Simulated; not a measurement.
# Ni3Ta, BLYP with spin-orbit coupling: a self-consistent calculation at fixed positions

Program: an electronic-structure code (development build), plane waves with its own PAW datasets. The cell is strained, with displaced atoms. It was generated, and needn't be a real material.

## Input

Lengths are in Å, energies in eV and positions fractional. Keys for the starting density, mixing and convergence are left out.

```yaml
crystal:
  lattice:
    - [-0.048437, 3.721796, 0.010843]
    - [3.662403, -0.048437, -0.016088]
    - [1.823517, 1.825536, -3.737195]
  atoms:
    - { symbol: Ni, position: [0.804847, 0.237704, 0.505942] }
    - { symbol: Ni, position: [0.241772, 0.81495, 0.517212] }
    - { symbol: Ta, position: [0.955745, 0.978007, 0.029054] }
    - { symbol: Ni, position: [0.484883, 0.479482, 0.993724] }
kpoints:
  mp_grid: { grid: [5, 6, 5], shift: [0.5, 0.0, 0.5] }
magnetization:
  noncollinear: true
  spin_orbit: true
scf:
  occupations: { method: fermi_dirac, width: 0.0109 }
hamiltonian:
  pseudopotentials: { kind: paw_fr }
  xc: blyp
basis:
  ecutwfc: 420
```

## Result

- Free energy: -27525.5484 eV per cell, -6881.3871 eV per atom (its zero depends on the PAW datasets)
- Energy extrapolated to zero smearing: -27525.5476 eV per cell
- Valence electrons: 67
- k-points at the start of the run: 76
- Spin: spinor wavefunctions, with every site's spin moment under 0.01 μB

Electrons near each atom are the smooth valence density's integral over a sphere (radii in Å: Ni 1.38, Ta 1.40). The spheres may overlap, only waves up to 11 Å⁻¹ are summed, and the values aren't ionic charges.

| Atom | Electrons |
|---|---|
| Ni 1 | 18.06 |
| Ni 2 | 18.05 |
| Ta 3 | 11.40 |
| Ni 4 | 17.99 |

Long-wave Fourier components of the smooth valence density, as its integral over the cell times exp(-iG·r), in electrons:

| h k l | d, Å | Re | Im |
|---|---|---|---|
| 0 0 1 | 3.734 | -6.84 | 1.28 |
| 1 0 0 | 3.338 | -1.59 | -0.16 |
| 1 0 1 | 3.323 | -11.4 | -0.20 |
| 0 1 1 | 3.299 | -14.4 | -0.87 |
| 0 1 0 | 3.276 | -0.20 | -1.98 |
| 1 -1 0 | 2.645 | -4.82 | -0.10 |
| 1 1 1 | 2.576 | -5.86 | 13.9 |
| 1 -1 -1 | 2.169 | 34.7 | 2.27 |
| 1 -1 1 | 2.148 | 35.3 | -1.21 |
| 1 1 2 | 2.123 | 33.8 | -6.16 |
| 1 1 0 | 2.118 | 35.1 | -2.71 |
| 1 0 -1 | 2.075 | -12.4 | 1.42 |
| 0 1 2 | 2.067 | -0.65 | -5.09 |
| 1 0 2 | 2.064 | -4.34 | -2.96 |

This state isn't known to be the ground state.
